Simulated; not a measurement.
# PGe, r2SCAN: a self-consistent calculation at fixed positions

Program: an electronic-structure code (development build), plane waves with its own PAW datasets. The cell matches entry 1528443 of the Crystallography Open Database, at 0.991 times its volume per atom.

## Input

Lengths are in Å, energies in eV and positions fractional. Keys for the starting density, mixing and convergence are left out.

```yaml
crystal:
  lattice:
    - [-1.76642242, 1.76642242, 2.78171657]
    - [1.76642242, -1.76642242, 2.78171657]
    - [1.76642242, 1.76642242, -2.78171657]
  atoms:
    - { symbol: P, position: [0.427, 0.427, 0.0] }
    - { symbol: Ge, position: [0.0, 0.0, 0.0] }
kpoints:
  mp_grid: { grid: [6, 6, 7], shift: [0.0, 0.0, 0.0] }
magnetization:
  spin_polarized: false
scf:
  occupations: { method: fermi_dirac, width: 0.0248 }
  lower_state_search: "off"
hamiltonian:
  pseudopotentials: { kind: paw }
  xc: r2scan
basis:
  ecutwfc: 500
```

## Result

- Free energy: -5061.8844 eV per cell, -2530.9422 eV per atom (its zero depends on the PAW datasets)
- Energy extrapolated to zero smearing: -5061.8837 eV per cell
- Valence electrons: 19
- k-points at the start of the run: 76
- Spin: not polarised

Electrons near each atom are the smooth valence density's integral over a sphere (radii in Å: P 1.39, Ge 1.40). The spheres may overlap, only waves up to 11 Å⁻¹ are summed, and the values aren't ionic charges.

| Atom | Electrons |
|---|---|
| P 1 | 4.68 |
| Ge 2 | 13.06 |

Long-wave Fourier components of the smooth valence density, as its integral over the cell times exp(-iG·r), in electrons:

| h k l | d, Å | Re | Im |
|---|---|---|---|
| 0 1 0 | 2.982 | 8.04 | -0.78 |
| 0 1 -1 | 2.982 | 8.04 | -0.78 |
| 1 0 0 | 2.982 | 8.04 | -0.78 |
| 1 0 -1 | 2.982 | 8.04 | -0.78 |
| 1 1 -1 | 2.782 | 10.1 | 1.20 |
| 0 0 1 | 2.498 | 9.67 | 0.00 |
| 1 -1 0 | 2.498 | 9.68 | 0.00 |
| 0 2 -1 | 1.859 | 6.91 | 0.08 |
| 1 1 -2 | 1.859 | 6.90 | 0.08 |
| 2 0 -1 | 1.859 | 6.91 | 0.08 |
| 1 1 0 | 1.859 | 6.91 | 0.09 |
| 1 -1 1 | 1.766 | 6.53 | 0.00 |
| 1 -1 -1 | 1.766 | 6.53 | 0.00 |
| 2 1 -2 | 1.642 | 6.12 | 0.18 |

This state isn't known to be the ground state.
